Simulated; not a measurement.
# B2, r2SCAN: a self-consistent calculation at fixed positions

Program: an electronic-structure code (development build), plane waves with its own PAW datasets. The system is an isolated atom, molecule or cluster in a periodic box.

## Input

Lengths are in Å, energies in eV and positions fractional. Keys for the starting density, mixing and convergence are left out.

```yaml
crystal:
  lattice:
    - [10.674793, 0.0, 0.0]
    - [0.0, 11.204679, 0.0]
    - [0.0, 0.0, 11.121037]
  atoms:
    - { symbol: B, position: [0.0656, 0.7751, 0.537513] }
    - { symbol: B, position: [0.99141, 0.855286, 0.428512] }
kpoints:
  mp_grid: { grid: [1, 1, 1], shift: [0.0, 0.0, 0.0] }
magnetization:
  spin_polarized: false
scf:
  occupations: { method: fermi_dirac }
  lower_state_search: "off"
hamiltonian:
  pseudopotentials: { kind: paw }
  xc: r2scan
basis:
  ecutwfc: 500
```

## Result

- Free energy: -302.8700 eV per cell, -151.4350 eV per atom (its zero depends on the PAW datasets)
- Energy extrapolated to zero smearing: -302.6989 eV per cell
- Valence electrons: 6
- k-points at the start of the run: 1
- Spin: not polarised

Electrons near each atom are the smooth valence density's integral over a sphere (radii in Å: B 1.15). The spheres may overlap, only waves up to 11 Å⁻¹ are summed, and the values aren't ionic charges.

| Atom | Electrons |
|---|---|
| B 1 | 2.21 |
| B 2 | 2.21 |

Long-wave Fourier components of the smooth valence density, as its integral over the cell times exp(-iG·r), in electrons:

| h k l | d, Å | Re | Im |
|---|---|---|---|
| 0 1 0 | 11.205 | 2.15 | 4.96 |
| 0 0 1 | 11.121 | -5.23 | -0.56 |
| 1 0 0 | 10.675 | 5.31 | -0.96 |
| 0 1 1 | 7.893 | -1.54 | -4.94 |
| 0 1 -1 | 7.893 | -2.14 | -3.76 |
| 1 1 0 | 7.729 | 2.87 | 4.29 |
| 1 -1 0 | 7.729 | 1.05 | -4.46 |
| 1 0 1 | 7.701 | -4.34 | 0.31 |
| 1 0 -1 | 7.701 | -4.92 | 1.45 |
| 1 1 1 | 6.347 | -2.12 | -4.05 |
| 1 1 -1 | 6.347 | -2.89 | -3.46 |
| 1 -1 1 | 6.347 | -1.09 | 3.11 |
| 1 -1 -1 | 6.347 | -0.59 | 4.73 |
| 0 2 0 | 5.602 | -2.72 | 2.91 |

This state isn't known to be the ground state.
